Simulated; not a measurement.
# Br4Os, r2SCAN: a self-consistent calculation at fixed positions

Program: an electronic-structure code (development build), plane waves with its own PAW datasets. The cell is a known structure type with other elements put in, at an estimated volume. It was generated, and needn't be a real material.

## Input

Lengths are in Å, energies in eV and positions fractional. Keys for the starting density, mixing and convergence are left out.

```yaml
crystal:
  lattice:
    - [0.0, 6.715722, 0.0]
    - [6.433424, -3.357861, 0.0]
    - [3.302397, 0.0, -6.237138]
  atoms:
    - { symbol: Br, position: [0.34, 0.26, 0.07] }
    - { symbol: Br, position: [0.08, 0.74, 0.93] }
    - { symbol: Br, position: [0.9, 0.22, 0.69] }
    - { symbol: Br, position: [0.68, 0.78, 0.31] }
    - { symbol: Os, position: [0.0, 0.0, 0.0] }
kpoints:
  mp_grid: { grid: [3, 3, 3], shift: [0.0, 0.0, 0.0] }
magnetization:
  spin_polarized: false
scf:
  occupations: { method: fermi_dirac }
  lower_state_search: "off"
hamiltonian:
  pseudopotentials: { kind: paw }
  xc: r2scan
basis:
  ecutwfc: 500
```

## Result

- Free energy: -22568.6439 eV per cell, -4513.7288 eV per atom (its zero depends on the PAW datasets)
- Energy extrapolated to zero smearing: -22568.6338 eV per cell
- Valence electrons: 44
- k-points at the start of the run: 10
- Spin: not polarised

Electrons near each atom are the smooth valence density's integral over a sphere (radii in Å: Br 1.40, Os 1.40). The spheres may overlap, only waves up to 11 Å⁻¹ are summed, and the values aren't ionic charges.

| Atom | Electrons |
|---|---|
| Br 1 | 6.06 |
| Br 2 | 6.06 |
| Br 3 | 6.05 |
| Br 4 | 6.05 |
| Os 5 | 14.63 |

Long-wave Fourier components of the smooth valence density, as its integral over the cell times exp(-iG·r), in electrons:

| h k l | d, Å | Re | Im |
|---|---|---|---|
| 0 0 1 | 6.237 | 19.7 | 0.00 |
| 1 0 0 | 5.783 | 17.3 | 0.91 |
| 1 -1 0 | 5.783 | 17.3 | 0.91 |
| 0 1 1 | 5.750 | 17.3 | 0.00 |
| 0 1 0 | 5.686 | 14.7 | 0.00 |
| 1 0 1 | 4.856 | 13.9 | 0.00 |
| 1 -1 -1 | 4.856 | 13.9 | 0.00 |
| 1 0 -1 | 3.812 | 11.0 | -14.0 |
| 1 -1 1 | 3.812 | 11.0 | -14.0 |
| 1 1 1 | 3.583 | 10.5 | 14.1 |
| 1 -2 -1 | 3.583 | 10.5 | 14.1 |
| 0 1 2 | 3.514 | -1.22 | 0.00 |
| 0 1 -1 | 3.470 | 5.76 | 0.00 |
| 2 -1 0 | 3.358 | -1.78 | 0.00 |

This state isn't known to be the ground state.
